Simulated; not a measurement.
# AuLu, r2SCAN with spin-orbit coupling: a self-consistent calculation at fixed positions

Program: an electronic-structure code (development build), plane waves with its own PAW datasets. The cell is a crystal's, with a point defect. It was generated, and needn't be a real material.

## Input

Lengths are in Å, energies in eV and positions fractional. Keys for the starting density, mixing and convergence are left out.

```yaml
crystal:
  lattice:
    - [-0.028141, 2.76037, 2.74605]
    - [2.728621, -0.007868, 2.725777]
    - [2.719588, 2.731064, 0.001165]
  atoms:
    - { symbol: Au, position: [0.518715, 0.48117, 0.466922] }
    - { symbol: Lu, position: [0.985149, 0.023397, 0.943644] }
kpoints:
  mp_grid: { grid: [6, 6, 6], shift: [0.0, 0.5, 0.5] }
magnetization:
  noncollinear: true
  spin_orbit: true
scf:
  occupations: { method: gaussian, width: 0.2023 }
hamiltonian:
  pseudopotentials: { kind: paw_fr }
  xc: r2scan
basis:
  ecutwfc: 500
```

## Result

- Free energy: -27858.5696 eV per cell, -13929.2848 eV per atom (its zero depends on the PAW datasets)
- Energy extrapolated to zero smearing: -27858.5549 eV per cell
- Valence electrons: 44
- k-points at the start of the run: 108
- Spin: spinor wavefunctions, with every site's spin moment under 0.01 μB

Electrons near each atom are the smooth valence density's integral over a sphere (radii in Å: Au 1.40, Lu 1.40). The spheres may overlap, only waves up to 11 Å⁻¹ are summed, and the values aren't ionic charges.

| Atom | Electrons |
|---|---|
| Au 1 | 18.22 |
| Lu 2 | 23.09 |

Long-wave Fourier components of the smooth valence density, as its integral over the cell times exp(-iG·r), in electrons:

| h k l | d, Å | Re | Im |
|---|---|---|---|
| 1 0 0 | 3.195 | 5.45 | 3.13 |
| 0 1 0 | 3.164 | 5.34 | -4.07 |
| 1 1 1 | 3.152 | 4.91 | 2.71 |
| 0 0 1 | 3.150 | 4.61 | 3.62 |
| 1 0 1 | 2.749 | 25.4 | 7.98 |
| 0 1 1 | 2.738 | 26.0 | 6.76 |
| 1 1 0 | 2.735 | 26.8 | -0.86 |
| 1 -1 0 | 1.953 | 18.4 | 1.34 |
| 2 1 1 | 1.947 | 17.9 | 5.29 |
| 1 0 -1 | 1.942 | 18.1 | -5.27 |
| 0 1 -1 | 1.932 | 17.2 | -6.40 |
| 1 2 1 | 1.928 | 18.2 | 3.96 |
| 1 1 2 | 1.927 | 15.6 | 10.0 |
| 2 0 1 | 1.667 | 3.84 | 5.33 |

This state isn't known to be the ground state.
